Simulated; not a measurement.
# F12Au2O4, r2SCAN: a self-consistent calculation at fixed positions

Program: an electronic-structure code (development build), plane waves with its own PAW datasets. The cell is strained, with displaced atoms. It was generated, and needn't be a real material.

## Input

Lengths are in Å, energies in eV and positions fractional. Keys for the starting density, mixing and convergence are left out.

```yaml
crystal:
  lattice:
    - [5.154786, 1.028207, -5.064252]
    - [-1.098152, 5.057983, 0.007539]
    - [5.049838, -1.069597, 5.065193]
  atoms:
    - { symbol: F, position: [0.050297, 0.945087, 0.251317] }
    - { symbol: F, position: [0.53996, 0.956528, 0.757108] }
    - { symbol: F, position: [0.442421, 0.045672, 0.233527] }
    - { symbol: F, position: [0.955527, 0.047888, 0.759174] }
    - { symbol: Au, position: [0.998585, 0.009761, 0.014619] }
    - { symbol: Au, position: [0.505697, 0.99293, 0.508694] }
    - { symbol: F, position: [0.158242, 0.318347, 0.07514] }
    - { symbol: F, position: [0.650251, 0.319528, 0.57044] }
    - { symbol: F, position: [0.344379, 0.674949, 0.438479] }
    - { symbol: F, position: [0.834125, 0.671958, 0.930253] }
    - { symbol: O, position: [0.999545, 0.562705, 0.4557] }
    - { symbol: O, position: [0.503025, 0.567259, 0.964708] }
    - { symbol: O, position: [0.490123, 0.417933, 0.046254] }
    - { symbol: O, position: [0.011149, 0.410929, 0.546474] }
    - { symbol: F, position: [0.204662, 0.770376, 0.887469] }
    - { symbol: F, position: [0.695351, 0.770044, 0.369613] }
    - { symbol: F, position: [0.300725, 0.226637, 0.619062] }
    - { symbol: F, position: [0.784744, 0.226453, 0.111571] }
kpoints:
  mp_grid: { grid: [3, 4, 3], shift: [0.0, 0.0, 0.0] }
magnetization:
  spin_polarized: false
scf:
  occupations: { method: gaussian, width: 0.0342 }
  lower_state_search: "off"
hamiltonian:
  pseudopotentials: { kind: paw }
  xc: r2scan
basis:
  ecutwfc: 500
```

## Result

- Free energy: -38284.2246 eV per cell, -2126.9014 eV per atom (its zero depends on the PAW datasets)
- Energy extrapolated to zero smearing: -38284.2090 eV per cell
- Valence electrons: 146
- k-points at the start of the run: 19
- Spin: not polarised

Electrons near each atom are the smooth valence density's integral over a sphere (radii in Å: F 0.96, Au 1.40, O 0.95). The spheres may overlap, only waves up to 11 Å⁻¹ are summed, and the values aren't ionic charges.

| Atom | Electrons |
|---|---|
| F 1 | 6.70 |
| F 2 | 6.68 |
| F 3 | 6.57 |
| F 4 | 6.66 |
| Au 5 | 18.38 |
| Au 6 | 18.38 |
| F 7 | 6.66 |
| F 8 | 6.66 |
| F 9 | 6.64 |
| F 10 | 6.59 |
| O 11 | 5.89 |
| O 12 | 6.10 |
| O 13 | 6.10 |
| O 14 | 5.89 |
| F 15 | 6.60 |
| F 16 | 6.66 |
| F 17 | 6.63 |
| F 18 | 6.63 |

Long-wave Fourier components of the smooth valence density, as the integral over the cell of the density times exp(-iG·r), in electrons:

| h k l | d, Å | Re | Im |
|---|---|---|---|
| 1 0 0 | 7.297 | -1.57 | -0.72 |
| 0 0 1 | 6.916 | 1.82 | -1.06 |
| 1 0 -1 | 5.066 | 28.6 | 2.54 |
| 1 0 1 | 4.975 | 28.3 | -1.32 |
| 0 1 0 | 4.950 | 29.1 | -1.45 |
| 0 1 -1 | 4.732 | 0.35 | -0.94 |
| 1 -1 0 | 4.131 | 0.31 | 1.48 |
| 1 1 0 | 4.063 | -0.27 | -1.25 |
| 1 -1 1 | 3.978 | 37.2 | -4.31 |
| 1 1 -1 | 3.962 | 39.8 | 1.32 |
| 2 0 0 | 3.649 | 34.4 | -1.48 |
| 0 1 1 | 3.563 | 1.95 | -1.33 |
| 0 0 2 | 3.458 | 33.6 | -4.84 |
| 0 1 -2 | 3.327 | 25.7 | 2.16 |

This state isn't known to be the ground state.
